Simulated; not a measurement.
# In4N4, a composed functional: a self-consistent calculation at fixed positions

Program: an electronic-structure code (development build), plane waves with its own PAW datasets. The cell is a known structure type with other elements put in, at an estimated volume, with no exact symmetry. It was generated, and needn't be a real material.

## Input

Lengths are in Å, energies in eV and positions fractional. Keys for the starting density, mixing and convergence are left out.

```yaml
crystal:
  lattice:
    - [5.12423747, 2.96061017, 0.01269895]
    - [-1.70434768, 2.95414626, -0.00542208]
    - [0.01459951, -0.00165976, 5.49842159]
  atoms:
    - { symbol: In, position: [0.161733, 0.507322, 0.993273] }
    - { symbol: In, position: [0.666422, 0.999303, 0.990195] }
    - { symbol: In, position: [0.340561, 0.007164, 0.508281] }
    - { symbol: In, position: [0.825133, 0.521403, 0.508154] }
    - { symbol: "N", position: [0.174494, 0.505844, 0.391915] }
    - { symbol: "N", position: [0.66176, 0.991199, 0.373882] }
    - { symbol: "N", position: [0.322136, 0.004367, 0.882526] }
    - { symbol: "N", position: [0.842418, 0.500019, 0.887717] }
kpoints:
  mp_grid: { grid: [3, 5, 4], shift: [0.5, 0.5, 0.5] }
magnetization:
  spin_polarized: false
scf:
  occupations: { method: fermi_dirac }
  lower_state_search: "off"
hamiltonian:
  pseudopotentials: { kind: paw }
  xc: { exchange: { rpw86: 0.56, b88: 0.44 }, correlation: pbesol }
basis:
  ecutwfc: 420
```

## Result

- Free energy: -24120.1871 eV per cell, -3015.0234 eV per atom (its zero depends on the PAW datasets)
- Energy extrapolated to zero smearing: -24120.1871 eV per cell
- Valence electrons: 72
- k-points at the start of the run: 30
- Spin: not polarised

Electrons near each atom are the smooth valence density's integral over a sphere (radii in Å: In 1.40, N 1.02). The spheres may overlap, only waves up to 11 Å⁻¹ are summed, and the values aren't ionic charges.

| Atom | Electrons |
|---|---|
| In 1 | 12.09 |
| In 2 | 11.96 |
| In 3 | 12.10 |
| In 4 | 11.94 |
| N 5 | 4.96 |
| N 6 | 5.02 |
| N 7 | 5.05 |
| N 8 | 5.07 |

Long-wave Fourier components of the smooth valence density, as the integral over the cell of the density times exp(-iG·r), in electrons:

| h k l | d, Å | Re | Im |
|---|---|---|---|
| 1 0 0 | 5.918 | -0.44 | 0.17 |
| 0 0 1 | 5.498 | 0.06 | 2.08 |
| 1 0 1 | 4.037 | 1.73 | 0.48 |
| 1 0 -1 | 4.019 | 1.17 | -0.53 |
| 0 1 0 | 3.410 | 0.07 | 1.40 |
| 2 0 0 | 2.959 | -21.8 | -0.33 |
| 1 1 0 | 2.956 | -23.0 | 0.71 |
| 1 -1 0 | 2.954 | -21.0 | -0.87 |
| 0 1 -1 | 2.902 | -0.11 | -0.53 |
| 0 1 1 | 2.894 | 0.35 | -0.62 |
| 0 0 2 | 2.749 | 29.3 | 13.0 |
| 2 0 1 | 2.610 | -6.63 | -15.9 |
| 1 -1 1 | 2.608 | 5.71 | 14.5 |
| 1 1 -1 | 2.604 | -6.15 | 15.1 |

This state isn't known to be the ground state.
